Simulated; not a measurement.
# Ag4O2, r2SCAN: a self-consistent calculation at fixed positions

Program: an electronic-structure code (development build), plane waves with its own PAW datasets. The cell matches entry 4318188 of the Crystallography Open Database, at 1.000 times its volume per atom.

## Input

Lengths are in Å, energies in eV and positions fractional. Keys for the starting density, mixing and convergence are left out.

```yaml
crystal:
  lattice:
    - [4.73139247, 0.0, 0.0]
    - [0.0, 4.73139247, 0.0]
    - [0.0, 0.0, 4.73139247]
  atoms:
    - { symbol: Ag, position: [0.0, 0.0, 0.0] }
    - { symbol: Ag, position: [0.0, 0.5, 0.5] }
    - { symbol: Ag, position: [0.5, 0.5, 0.0] }
    - { symbol: Ag, position: [0.5, 0.0, 0.5] }
    - { symbol: O, position: [0.25, 0.25, 0.25] }
    - { symbol: O, position: [0.75, 0.75, 0.75] }
kpoints:
  mp_grid: { grid: [4, 4, 4], shift: [0.5, 0.5, 0.5] }
magnetization:
  spin_polarized: false
scf:
  occupations: { method: fermi_dirac, width: 0.0143 }
  lower_state_search: "off"
hamiltonian:
  pseudopotentials: { kind: paw }
  xc: r2scan
basis:
  ecutwfc: 500
```

## Result

- Free energy: -31548.6283 eV per cell, -5258.1047 eV per atom (its zero depends on the PAW datasets)
- Energy extrapolated to zero smearing: -31548.6283 eV per cell
- Valence electrons: 88
- k-points at the start of the run: 4
- Spin: not polarised

Electrons near each atom are the smooth valence density's integral over a sphere (radii in Å: Ag 1.40, O 0.95). The spheres may overlap, only waves up to 11 Å⁻¹ are summed, and the values aren't ionic charges.

| Atom | Electrons |
|---|---|
| Ag 1 | 18.15 |
| Ag 2 | 18.15 |
| Ag 3 | 18.15 |
| Ag 4 | 18.15 |
| O 5 | 5.71 |
| O 6 | 5.71 |

Long-wave Fourier components of the smooth valence density, as its integral over the cell times exp(-iG·r), in electrons:

| h k l | d, Å | Re | Im |
|---|---|---|---|
| 0 1 1 | 3.346 | -9.39 | 0.00 |
| 0 1 -1 | 3.346 | 9.39 | 0.00 |
| 1 0 1 | 3.346 | -9.39 | 0.00 |
| 1 0 -1 | 3.346 | 9.39 | 0.00 |
| 1 1 0 | 3.346 | -9.39 | 0.00 |
| 1 -1 0 | 3.346 | 9.39 | 0.00 |
| 1 1 1 | 2.732 | 47.1 | 0.00 |
| 1 1 -1 | 2.732 | 47.1 | 0.00 |
| 1 -1 1 | 2.732 | 47.1 | 0.00 |
| 1 -1 -1 | 2.732 | 47.1 | 0.00 |
| 0 0 2 | 2.366 | 33.9 | 0.00 |
| 0 2 0 | 2.366 | 33.9 | 0.00 |
| 2 0 0 | 2.366 | 33.9 | 0.00 |
| 1 1 2 | 1.932 | 5.77 | 0.00 |

This state isn't known to be the ground state.
